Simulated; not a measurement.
# Cr4N2, r2SCAN +U: a self-consistent calculation at fixed positions

Program: an electronic-structure code (development build), plane waves with its own PAW datasets. The cell is a known structure type with other elements put in, at an estimated volume. It was generated, and needn't be a real material.

## Input

Lengths are in Å, energies in eV and positions fractional. Keys for the starting density, mixing and convergence are left out.

```yaml
crystal:
  lattice:
    - [0.0, 3.912646, 0.0]
    - [3.912646, 0.0, 0.0]
    - [1.956323, 1.956323, -3.726329]
  atoms:
    - { symbol: Cr, position: [0.258, 0.258, 0.484], spin: 3.0 }
    - { symbol: Cr, position: [0.008, 0.508, 0.984], spin: 3.0 }
    - { symbol: Cr, position: [0.492, 0.992, 0.016], spin: 3.0 }
    - { symbol: Cr, position: [0.742, 0.742, 0.516], spin: 3.0 }
    - { symbol: "N", position: [0.0, 0.0, 0.0], spin: 0.0 }
    - { symbol: "N", position: [0.75, 0.25, 0.5], spin: 0.0 }
kpoints:
  mp_grid: { grid: [5, 5, 5], shift: [0.0, 0.0, 0.0] }
magnetization:
  spin_polarized: true
scf:
  occupations: { method: fermi_dirac }
hamiltonian:
  pseudopotentials: { kind: paw }
  xc: r2scan
  hubbard:
    projectors: all-electron-ortho-atomic
    sites: [{ species: Cr, l: d, u_eff: 6.8 }]
basis:
  ecutwfc: 500
```

## Result

- Free energy: -14286.8136 eV per cell, -2381.1356 eV per atom (its zero depends on the PAW datasets)
- Energy extrapolated to zero smearing: -14286.8133 eV per cell
- Valence electrons: 66
- k-points at the start of the run: 63 (the crystal's symmetry wasn't imposed)
- Spin: collinear
- Total spin moment of the cell: about 0.0 μB

Electrons near each atom are the smooth valence density's integral over a sphere (radii in Å: Cr 1.40, N 1.02). The spheres may overlap, only waves up to 11 Å⁻¹ are summed, and the values aren't ionic charges. The spin moments are the program's own, from other spheres that don't overlap.

| Atom | Electrons | Spin moment, μB |
|---|---|---|
| Cr 1 | 14.30 | 2.84 |
| Cr 2 | 14.30 | -2.84 |
| Cr 3 | 14.30 | -2.84 |
| Cr 4 | 14.30 | 2.84 |
| N 5 | 5.46 | 0.05 |
| N 6 | 5.46 | -0.05 |

Long-wave Fourier components of the smooth valence density, as the integral over the cell of the density times exp(-iG·r), in electrons:

| h k l | d, Å | Re | Im |
|---|---|---|---|
| 0 1 0 | 3.464 | 2.79 | -2.79 |
| 0 1 1 | 3.464 | 2.79 | 2.79 |
| 1 0 0 | 3.464 | 2.79 | 2.79 |
| 1 0 1 | 3.464 | 2.79 | -2.79 |
| 1 1 0 | 2.221 | -24.4 | 0.00 |
| 1 1 2 | 2.221 | -24.4 | 0.00 |
| 1 -1 1 | 2.221 | -24.4 | 0.00 |
| 1 -1 -1 | 2.221 | -24.4 | 0.00 |
| 0 1 2 | 2.097 | 4.41 | -4.41 |
| 0 1 -1 | 2.097 | 4.41 | 4.41 |
| 1 0 2 | 2.097 | 4.41 | 4.41 |
| 1 0 -1 | 2.097 | 4.41 | -4.41 |
| 0 2 1 | 1.956 | 30.3 | 0.00 |
| 2 0 1 | 1.956 | 30.3 | 0.00 |

This state isn't known to be the ground state.
